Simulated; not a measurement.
# CaTiO3, r2SCAN: a self-consistent calculation at fixed positions

Program: an electronic-structure code (development build), plane waves with its own PAW datasets. The cell is strained, with displaced atoms. It was generated, and needn't be a real material.

## Input

Lengths are in Å, energies in eV and positions fractional. Keys for the starting density, mixing and convergence are left out.

```yaml
crystal:
  lattice:
    - [3.925365, 0.002814, -1.9e-05]
    - [0.002814, 3.917559, -0.033276]
    - [-1.9e-05, -0.033276, 3.916309]
  atoms:
    - { symbol: Ca, position: [0.978324, 0.017984, 0.025959] }
    - { symbol: Ti, position: [0.49513, 0.510269, 0.491094] }
    - { symbol: O, position: [0.99954, 0.520096, 0.506569] }
    - { symbol: O, position: [0.480649, 0.012436, 0.512932] }
    - { symbol: O, position: [0.509147, 0.495245, 0.001858] }
kpoints:
  mp_grid: { grid: [5, 5, 5], shift: [0.0, 0.0, 0.5] }
magnetization:
  spin_polarized: false
scf:
  occupations: { method: gaussian, width: 0.0194 }
  lower_state_search: "off"
hamiltonian:
  pseudopotentials: { kind: paw }
  xc: r2scan
basis:
  ecutwfc: 500
```

## Result

- Free energy: -6040.7736 eV per cell, -1208.1547 eV per atom (its zero depends on the PAW datasets)
- Energy extrapolated to zero smearing: -6040.7736 eV per cell
- Valence electrons: 40
- k-points at the start of the run: 63
- Spin: not polarised

Electrons near each atom are the smooth valence density's integral over a sphere (radii in Å: Ca 1.40, Ti 1.40, O 0.95). The spheres may overlap, only waves up to 11 Å⁻¹ are summed, and the values aren't ionic charges.

| Atom | Electrons |
|---|---|
| Ca 1 | 8.30 |
| Ti 2 | 11.93 |
| O 3 | 5.75 |
| O 4 | 5.75 |
| O 5 | 5.75 |

Long-wave Fourier components of the smooth valence density, as the integral over the cell of the density times exp(-iG·r), in electrons:

| h k l | d, Å | Re | Im |
|---|---|---|---|
| 1 0 0 | 3.925 | -6.96 | 0.35 |
| 0 1 0 | 3.917 | -6.94 | -0.12 |
| 0 0 1 | 3.916 | -7.00 | -1.01 |
| 0 1 -1 | 2.793 | 7.55 | -1.12 |
| 1 1 0 | 2.775 | 7.60 | 0.12 |
| 1 0 1 | 2.772 | 7.55 | 1.09 |
| 1 0 -1 | 2.772 | 7.25 | 2.25 |
| 1 -1 0 | 2.771 | 7.47 | 0.13 |
| 0 1 1 | 2.746 | 7.30 | -1.57 |
| 1 1 -1 | 2.277 | 9.40 | 1.39 |
| 1 -1 1 | 2.275 | 9.47 | -0.09 |
| 1 1 1 | 2.251 | 9.26 | -1.57 |
| 1 -1 -1 | 2.249 | 8.79 | 2.79 |
| 2 0 0 | 1.963 | 16.8 | 1.60 |

This state isn't known to be the ground state.
